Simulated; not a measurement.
# Cu4C4O12, revPBE: a self-consistent calculation at fixed positions

Program: an electronic-structure code (development build), plane waves with its own PAW datasets. The cell is strained, with displaced atoms. It was generated, and needn't be a real material.

## Input

Lengths are in Å, energies in eV and positions fractional. Keys for the starting density, mixing and convergence are left out.

```yaml
crystal:
  lattice:
    - [7.048051, 4.096584, -0.197616]
    - [-2.415804, 4.211685, -0.025422]
    - [-0.059404, -2.873666, 5.322736]
  atoms:
    - { symbol: Cu, position: [0.000353, 0.006467, 0.003658] }
    - { symbol: Cu, position: [0.499967, 0.500946, 0.002166] }
    - { symbol: Cu, position: [0.25086, 0.750445, 0.508013] }
    - { symbol: Cu, position: [0.751283, 0.248858, 0.501292] }
    - { symbol: C, position: [0.126505, 0.378944, 0.75112] }
    - { symbol: C, position: [0.626453, 0.87706, 0.755277] }
    - { symbol: C, position: [0.378855, 0.128931, 0.259281] }
    - { symbol: C, position: [0.878178, 0.62633, 0.245706] }
    - { symbol: O, position: [0.259099, 0.246437, 0.752226] }
    - { symbol: O, position: [0.756252, 0.746807, 0.752059] }
    - { symbol: O, position: [0.12243, 0.641555, 0.745753] }
    - { symbol: O, position: [0.623997, 0.141745, 0.751992] }
    - { symbol: O, position: [0.494376, 0.745574, 0.751508] }
    - { symbol: O, position: [0.986177, 0.235263, 0.746363] }
    - { symbol: O, position: [0.239187, 0.25309, 0.251817] }
    - { symbol: O, position: [0.740914, 0.758558, 0.253412] }
    - { symbol: O, position: [0.376528, 0.852713, 0.249972] }
    - { symbol: O, position: [0.875964, 0.348456, 0.246664] }
    - { symbol: O, position: [0.007862, 0.758397, 0.244933] }
    - { symbol: O, position: [0.504284, 0.254641, 0.247505] }
kpoints:
  mp_grid: { grid: [3, 4, 4], shift: [0.5, 0.0, 0.0] }
magnetization:
  spin_polarized: false
scf:
  occupations: { method: fermi_dirac, width: 0.0861 }
  lower_state_search: "off"
hamiltonian:
  pseudopotentials: { kind: paw }
  xc: revpbe
basis:
  ecutwfc: 420
```

## Result

- Free energy: -34336.5533 eV per cell, -1716.8277 eV per atom (its zero depends on the PAW datasets)
- Energy extrapolated to zero smearing: -34336.3912 eV per cell
- Valence electrons: 164
- k-points at the start of the run: 26
- Spin: not polarised

Electrons near each atom are the smooth valence density's integral over a sphere (radii in Å: Cu 1.40, C 1.06, O 0.95). The spheres may overlap, only waves up to 11 Å⁻¹ are summed, and the values aren't ionic charges.

| Atom | Electrons |
|---|---|
| Cu 1 | 18.24 |
| Cu 2 | 18.21 |
| Cu 3 | 18.17 |
| Cu 4 | 18.19 |
| C 5 | 5.91 |
| C 6 | 6.35 |
| C 7 | 6.10 |
| C 8 | 5.89 |
| O 9 | 5.97 |
| O 10 | 6.01 |
| O 11 | 5.91 |
| O 12 | 5.90 |
| O 13 | 5.99 |
| O 14 | 5.86 |
| O 15 | 5.93 |
| O 16 | 5.92 |
| O 17 | 5.86 |
| O 18 | 5.82 |
| O 19 | 5.98 |
| O 20 | 6.01 |

Long-wave Fourier components of the smooth valence density, as its integral over the cell times exp(-iG·r), in electrons:

| h k l | d, Å | Re | Im |
|---|---|---|---|
| 1 0 0 | 7.799 | 0.00 | 0.20 |
| 0 0 1 | 5.272 | 0.23 | 0.38 |
| 1 0 -1 | 5.115 | -0.36 | 0.60 |
| 0 1 -1 | 4.427 | 0.64 | -0.19 |
| 0 1 0 | 4.393 | 0.86 | -0.65 |
| 1 1 -1 | 4.075 | 0.54 | -0.75 |
| 1 -1 0 | 4.039 | 0.00 | 1.80 |
| 2 0 0 | 3.900 | 0.52 | 0.55 |
| 1 0 1 | 3.874 | 0.16 | 0.02 |
| 2 0 -1 | 3.693 | 37.3 | 1.31 |
| 1 -1 1 | 3.659 | 37.2 | -1.29 |
| 1 1 0 | 3.646 | 37.2 | -0.47 |
| 2 1 -1 | 3.127 | -0.54 | -1.19 |
| 2 -1 0 | 3.106 | -0.86 | 0.46 |

This state isn't known to be the ground state.
